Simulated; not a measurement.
# Te7Au2Ag2, a composed functional: a self-consistent calculation at fixed positions

Program: an electronic-structure code (development build), plane waves with its own PAW datasets. The cell is a crystal's, with a point defect. It was generated, and needn't be a real material.

## Input

Lengths are in Å, energies in eV and positions fractional. Keys for the starting density, mixing and convergence are left out.

```yaml
crystal:
  lattice:
    - [-2.909245, 0.040573, 8.140382]
    - [0.123314, 4.497737, 0.067724]
    - [-8.99908, -0.246079, -0.197423]
  atoms:
    - { symbol: Te, position: [0.003808, 0.018174, 0.688602] }
    - { symbol: Te, position: [0.484354, 0.084244, 0.791302] }
    - { symbol: Te, position: [0.001107, 0.913456, 0.303342] }
    - { symbol: Te, position: [0.505653, 0.940366, 0.177931] }
    - { symbol: Au, position: [0.975093, 0.992778, 0.98626] }
    - { symbol: Au, position: [0.50311, 0.992761, 0.510489] }
    - { symbol: Ag, position: [0.23251, 0.431059, 0.25841] }
    - { symbol: Ag, position: [0.748448, 0.572534, 0.737877] }
    - { symbol: Te, position: [0.244504, 0.450269, 0.947385] }
    - { symbol: Te, position: [0.297677, 0.405357, 0.574875] }
    - { symbol: Te, position: [0.73247, 0.579766, 0.053072] }
kpoints:
  mp_grid: { grid: [3, 4, 2], shift: [0.0, 0.0, 0.5] }
magnetization:
  spin_polarized: false
scf:
  occupations: { method: fermi_dirac }
  lower_state_search: "off"
hamiltonian:
  pseudopotentials: { kind: paw }
  xc: { exchange: pbe, correlation: lyp }
basis:
  ecutwfc: 420
```

## Result

- Free energy: -90273.0766 eV per cell, -8206.6433 eV per atom (its zero depends on the PAW datasets)
- Energy extrapolated to zero smearing: -90272.9645 eV per cell
- Valence electrons: 188
- k-points at the start of the run: 12
- Spin: not polarised

Electrons near each atom are the smooth valence density's integral over a sphere (radii in Å: Te 1.40, Au 1.40, Ag 1.40). The spheres may overlap, only waves up to 11 Å⁻¹ are summed, and the values aren't ionic charges.

| Atom | Electrons |
|---|---|
| Te 1 | 14.06 |
| Te 2 | 14.23 |
| Te 3 | 13.99 |
| Te 4 | 14.18 |
| Au 5 | 17.81 |
| Au 6 | 17.94 |
| Ag 7 | 17.98 |
| Ag 8 | 17.93 |
| Te 9 | 14.10 |
| Te 10 | 14.12 |
| Te 11 | 14.21 |

Long-wave Fourier components of the smooth valence density, as its integral over the cell times exp(-iG·r), in electrons:

| h k l | d, Å | Re | Im |
|---|---|---|---|
| 0 0 1 | 8.528 | 12.2 | 9.97 |
| 1 0 0 | 8.200 | -3.66 | -12.2 |
| 1 0 1 | 7.149 | -0.70 | 9.83 |
| 1 0 -1 | 5.152 | 32.6 | 16.6 |
| 0 1 0 | 4.491 | 14.1 | 0.22 |
| 1 0 2 | 4.396 | 4.94 | 8.06 |
| 0 0 2 | 4.264 | -11.2 | -14.0 |
| 2 0 1 | 4.259 | -22.0 | -5.75 |
| 2 0 0 | 4.100 | 12.2 | 4.31 |
| 0 1 -1 | 4.078 | -19.4 | 7.46 |
| 1 1 0 | 3.987 | -25.8 | 18.2 |
| 1 -1 0 | 3.893 | 30.9 | 4.95 |
| 0 1 1 | 3.877 | -0.81 | 5.27 |
| 1 -1 1 | 3.849 | 34.9 | 4.83 |

This state isn't known to be the ground state.
